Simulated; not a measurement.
# CdCl2, r2SCAN with spin-orbit coupling: a self-consistent calculation at fixed positions

Program: an electronic-structure code (development build), plane waves with its own PAW datasets. The cell matches entry 9009125 of the Crystallography Open Database, at 1.050 times its volume per atom.

## Input

Lengths are in Å, energies in eV and positions fractional. Keys for the starting density, mixing and convergence are left out.

```yaml
crystal:
  lattice:
    - [3.912838, 0.0, 0.0]
    - [-1.956419, 3.38862, 0.0]
    - [-1.956419, 1.12954, 5.914992]
  atoms:
    - { symbol: Cd, position: [0.0, 0.0, 0.0] }
    - { symbol: Cl, position: [0.25, 0.75, 0.75] }
    - { symbol: Cl, position: [0.75, 0.25, 0.25] }
kpoints:
  mp_grid: { grid: [5, 5, 3], shift: [0.0, 0.0, 0.5] }
magnetization:
  noncollinear: true
  spin_orbit: true
scf:
  occupations: { method: fermi_dirac, width: 0.0176 }
hamiltonian:
  pseudopotentials: { kind: paw_fr }
  xc: r2scan
basis:
  ecutwfc: 500
```

## Result

- Free energy: -10430.5073 eV per cell, -3476.8358 eV per atom (its zero depends on the PAW datasets)
- Energy extrapolated to zero smearing: -10430.5073 eV per cell
- Valence electrons: 34
- k-points at the start of the run: 24
- Spin: spinor wavefunctions, with every site's spin moment under 0.01 μB

Electrons near each atom are the smooth valence density's integral over a sphere (radii in Å: Cd 1.40, Cl 1.28). The spheres may overlap, only waves up to 11 Å⁻¹ are summed, and the values aren't ionic charges.

| Atom | Electrons |
|---|---|
| Cd 1 | 18.48 |
| Cl 2 | 6.20 |
| Cl 3 | 6.20 |

Long-wave Fourier components of the smooth valence density, as its integral over the cell times exp(-iG·r), in electrons:

| h k l | d, Å | Re | Im |
|---|---|---|---|
| 0 0 1 | 5.915 | 17.6 | 0.00 |
| 0 1 0 | 3.329 | 14.2 | 0.00 |
| 1 -1 -1 | 3.329 | 14.2 | 0.00 |
| 1 0 0 | 3.329 | 14.2 | 0.00 |
| 0 1 1 | 3.166 | 6.32 | 0.00 |
| 1 0 -1 | 3.166 | 6.32 | 0.00 |
| 1 -1 0 | 3.166 | 6.32 | 0.00 |
| 0 0 2 | 2.958 | 6.50 | 0.00 |
| 0 1 -1 | 2.693 | 18.4 | 0.00 |
| 1 0 1 | 2.693 | 18.4 | 0.00 |
| 1 -1 -2 | 2.693 | 18.4 | 0.00 |
| 0 1 2 | 2.451 | 11.4 | 0.00 |
| 1 0 -2 | 2.451 | 11.4 | 0.00 |
| 1 -1 1 | 2.451 | 11.4 | 0.00 |

This state isn't known to be the ground state.
